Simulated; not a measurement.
# Sb2Y2, a composed functional: a self-consistent calculation at fixed positions

Program: an electronic-structure code (development build), plane waves with its own PAW datasets. The cell is strained, with displaced atoms. It was generated, and needn't be a real material.

## Input

Lengths are in Å, energies in eV and positions fractional. Keys for the starting density, mixing and convergence are left out.

```yaml
crystal:
  lattice:
    - [-6.139838, 3.04601, 3.005262]
    - [3.115285, -0.042554, 3.138548]
    - [3.092503, 3.110951, -0.019773]
  atoms:
    - { symbol: Sb, position: [0.006734, 0.012012, 0.002484] }
    - { symbol: Sb, position: [0.503927, 0.500359, 0.514966] }
    - { symbol: "Y", position: [0.247273, 0.726472, 0.774899] }
    - { symbol: "Y", position: [0.752764, 0.266599, 0.243228] }
kpoints:
  mp_grid: { grid: [3, 5, 5], shift: [0.5, 0.5, 0.0] }
magnetization:
  spin_polarized: false
scf:
  occupations: { method: fermi_dirac, width: 0.0281 }
  lower_state_search: "off"
hamiltonian:
  pseudopotentials: { kind: paw }
  xc:
    exchange: { pbe: { weight: 1.0, kappa: 0.645, mu: 0.1611 } }
    correlation: lda
basis:
  ecutwfc: 420
```

## Result

- Free energy: -20690.3462 eV per cell, -5172.5866 eV per atom (its zero depends on the PAW datasets)
- Energy extrapolated to zero smearing: -20690.3455 eV per cell
- Valence electrons: 52
- k-points at the start of the run: 38
- Spin: not polarised

Electrons near each atom are the smooth valence density's integral over a sphere (radii in Å: Sb 1.40, Y 1.40). The spheres may overlap, only waves up to 11 Å⁻¹ are summed, and the values aren't ionic charges.

| Atom | Electrons |
|---|---|
| Sb 1 | 13.38 |
| Sb 2 | 13.36 |
| Y 3 | 8.84 |
| Y 4 | 8.83 |

Long-wave Fourier components of the smooth valence density, as its integral over the cell times exp(-iG·r), in electrons:

| h k l | d, Å | Re | Im |
|---|---|---|---|
| 1 0 0 | 7.035 | 0.31 | -0.24 |
| 0 1 0 | 3.796 | -1.70 | -0.82 |
| 0 0 1 | 3.772 | 1.36 | 0.77 |
| 1 -1 -1 | 3.739 | 0.14 | -0.23 |
| 1 -1 0 | 3.635 | 8.14 | 0.39 |
| 1 0 -1 | 3.599 | 8.13 | -0.28 |
| 0 1 1 | 3.569 | 7.94 | -1.49 |
| 2 0 0 | 3.517 | 7.93 | -1.36 |
| 1 1 0 | 3.109 | 29.1 | -1.11 |
| 1 0 1 | 3.104 | 29.1 | -2.24 |
| 2 -1 -1 | 3.087 | 29.1 | 0.86 |
| 2 -1 0 | 2.858 | 0.94 | 0.31 |
| 2 0 -1 | 2.834 | -1.33 | -1.04 |
| 1 1 1 | 2.818 | -0.44 | -0.09 |

This state isn't known to be the ground state.
